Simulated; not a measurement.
# O8PrCu4Ba2, PBE: a self-consistent calculation at fixed positions

Program: an electronic-structure code (development build), plane waves with its own PAW datasets. The cell matches entry 1522263 of the Crystallography Open Database, at 1.008 times its volume per atom.

## Input

Lengths are in Å, energies in eV and positions fractional. Keys for the starting density, mixing and convergence are left out.

```yaml
crystal:
  lattice:
    - [-3.894642, 0.0, 0.0]
    - [0.0, -3.913675, 0.0]
    - [0.0, 1.956838, 13.684948]
  atoms:
    - { symbol: O, position: [0.5, 0.0552, 0.1104] }
    - { symbol: O, position: [0.5, 0.9448, 0.8896] }
    - { symbol: Pr, position: [0.5, 0.5, 0.0] }
    - { symbol: Cu, position: [0.0, 0.21338, 0.42676] }
    - { symbol: Cu, position: [0.0, 0.78662, 0.57324] }
    - { symbol: Cu, position: [0.0, 0.06426, 0.12852] }
    - { symbol: Cu, position: [0.0, 0.93574, 0.87148] }
    - { symbol: O, position: [0.0, 0.7179, 0.4358] }
    - { symbol: O, position: [0.0, 0.2821, 0.5642] }
    - { symbol: O, position: [0.0, 0.5549, 0.1098] }
    - { symbol: O, position: [0.0, 0.4451, 0.8902] }
    - { symbol: O, position: [0.0, 0.1461, 0.2922] }
    - { symbol: O, position: [0.0, 0.8539, 0.7078] }
    - { symbol: Ba, position: [0.5, 0.63625, 0.2725] }
    - { symbol: Ba, position: [0.5, 0.36375, 0.7275] }
kpoints:
  mp_grid: { grid: [5, 5, 2], shift: [0.5, 0.0, 0.5] }
magnetization:
  spin_polarized: false
scf:
  occupations: { method: fermi_dirac }
  lower_state_search: "off"
hamiltonian:
  pseudopotentials: { kind: paw }
  xc: pbe
basis:
  ecutwfc: 420
```

## Result

- Free energy: -49878.8717 eV per cell, -3325.2581 eV per atom (its zero depends on the PAW datasets)
- Energy extrapolated to zero smearing: -49878.6392 eV per cell
- Valence electrons: 157
- k-points at the start of the run: 15
- Spin: not polarised

Electrons near each atom are the smooth valence density's integral over a sphere (radii in Å: O 0.95, Pr 1.40, Cu 1.40, Ba 1.40). The spheres may overlap, only waves up to 11 Å⁻¹ are summed, and the values aren't ionic charges.

| Atom | Electrons |
|---|---|
| O 1 | 5.66 |
| O 2 | 5.66 |
| Pr 3 | 10.40 |
| Cu 4 | 19.31 |
| Cu 5 | 19.31 |
| Cu 6 | 19.08 |
| Cu 7 | 19.08 |
| O 8 | 5.63 |
| O 9 | 5.63 |
| O 10 | 5.66 |
| O 11 | 5.66 |
| O 12 | 5.63 |
| O 13 | 5.63 |
| Ba 14 | 7.38 |
| Ba 15 | 7.38 |

Long-wave Fourier components of the smooth valence density, as its integral over the cell times exp(-iG·r), in electrons:

| h k l | d, Å | Re | Im |
|---|---|---|---|
| 0 0 1 | 13.685 | 6.29 | 0.00 |
| 0 0 2 | 6.843 | 17.8 | 0.00 |
| 0 0 3 | 4.562 | -24.1 | 0.00 |
| 1 0 0 | 3.895 | 66.5 | 0.00 |
| 0 1 -1 | 3.874 | 26.5 | 0.00 |
| 0 1 0 | 3.874 | 26.5 | 0.00 |
| 1 0 1 | 3.746 | -24.1 | 0.00 |
| 1 0 -1 | 3.746 | -24.1 | 0.00 |
| 0 1 -2 | 3.597 | -11.7 | 0.00 |
| 0 1 1 | 3.597 | -11.7 | 0.00 |
| 0 0 4 | 3.421 | -38.2 | 0.00 |
| 1 0 2 | 3.385 | 16.9 | 0.00 |
| 1 0 -2 | 3.385 | 16.9 | 0.00 |
| 0 1 2 | 3.184 | 2.21 | 0.00 |

This state isn't known to be the ground state.
